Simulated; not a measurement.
# Pd2Cl2FeKF3, a composed functional +U: a self-consistent calculation at fixed positions

Program: an electronic-structure code (development build), plane waves with its own PAW datasets. The cell is a stack of two films. It was generated, and needn't be a real material.

## Input

Lengths are in Å, energies in eV and positions fractional. Keys for the starting density, mixing and convergence are left out.

```yaml
crystal:
  lattice:
    - [4.785601, 0.073224, -0.034092]
    - [0.061124, 3.885167, -0.02871]
    - [-0.060408, -0.060942, 8.32618]
  atoms:
    - { symbol: Pd, position: [0.374281, 0.408093, 0.12153], spin: 1.0 }
    - { symbol: Pd, position: [0.874704, 0.905707, 0.363625], spin: -1.0 }
    - { symbol: Cl, position: [0.867544, 0.388053, 0.122453] }
    - { symbol: Cl, position: [0.365694, 0.900105, 0.363992] }
    - { symbol: Fe, position: [0.081278, 0.617543, 0.864768], spin: 4.0 }
    - { symbol: K, position: [0.578463, 0.115144, 0.629682] }
    - { symbol: F, position: [0.071901, 0.119836, 0.855453] }
    - { symbol: F, position: [0.066498, 0.5992, 0.637472] }
    - { symbol: F, position: [0.587779, 0.625352, 0.856854] }
kpoints:
  mp_grid: { grid: [4, 5, 2], shift: [0.5, 0.0, 0.0] }
magnetization:
  spin_polarized: true
scf:
  occupations: { method: fermi_dirac }
hamiltonian:
  pseudopotentials: { kind: paw }
  xc: { exchange: r2scan, correlation: pbe }
  hubbard:
    projectors: all-electron-ortho-atomic
    sites:
      - { species: Fe, l: d, u_eff: 4.77 }
      - { species: Pd, l: d, u_eff: 0.71 }
basis:
  ecutwfc: 500
```

## Result

- Free energy: -24596.4776 eV per cell, -2732.9420 eV per atom (its zero depends on the PAW datasets)
- Energy extrapolated to zero smearing: -24596.4605 eV per cell
- Valence electrons: 96
- k-points at the start of the run: 20
- Spin: collinear
- Total spin moment of the cell: about 3.0 μB

Electrons near each atom are the smooth valence density's integral over a sphere (radii in Å: Pd 1.40, Cl 1.28, Fe 1.40, K 1.40, F 0.96). The spheres may overlap, only waves up to 11 Å⁻¹ are summed, and the values aren't ionic charges. The spin moments are the program's own, from other spheres that don't overlap.

| Atom | Electrons | Spin moment, μB |
|---|---|---|
| Pd 1 | 17.13 | -0.03 |
| Pd 2 | 17.06 | -0.70 |
| Cl 3 | 6.36 | -0.04 |
| Cl 4 | 6.38 | -0.06 |
| Fe 5 | 15.48 | 3.40 |
| K 6 | 7.94 | 0.00 |
| F 7 | 6.82 | 0.06 |
| F 8 | 6.76 | 0.02 |
| F 9 | 6.71 | 0.01 |

Long-wave Fourier components of the smooth valence density, as its integral over the cell times exp(-iG·r), in electrons:

| h k l | d, Å | Re | Im |
|---|---|---|---|
| 0 0 1 | 8.325 | 9.92 | -0.50 |
| 1 0 0 | 4.784 | 12.0 | -5.50 |
| 1 0 -1 | 4.173 | -5.98 | -21.5 |
| 0 0 2 | 4.162 | -7.87 | 12.2 |
| 1 0 1 | 4.123 | 2.81 | -4.49 |
| 0 1 0 | 3.884 | -9.56 | 8.12 |
| 0 1 -1 | 3.539 | -19.7 | 0.57 |
| 0 1 1 | 3.500 | -30.7 | -15.6 |
| 1 0 -2 | 3.162 | 3.19 | -21.9 |
| 1 0 2 | 3.119 | -9.44 | 21.1 |
| 1 1 0 | 3.062 | -0.82 | 25.9 |
| 1 -1 0 | 2.970 | 5.28 | 1.76 |
| 1 1 -1 | 2.893 | -1.71 | 1.17 |
| 0 1 -2 | 2.860 | 23.1 | -19.2 |

This state isn't known to be the ground state.
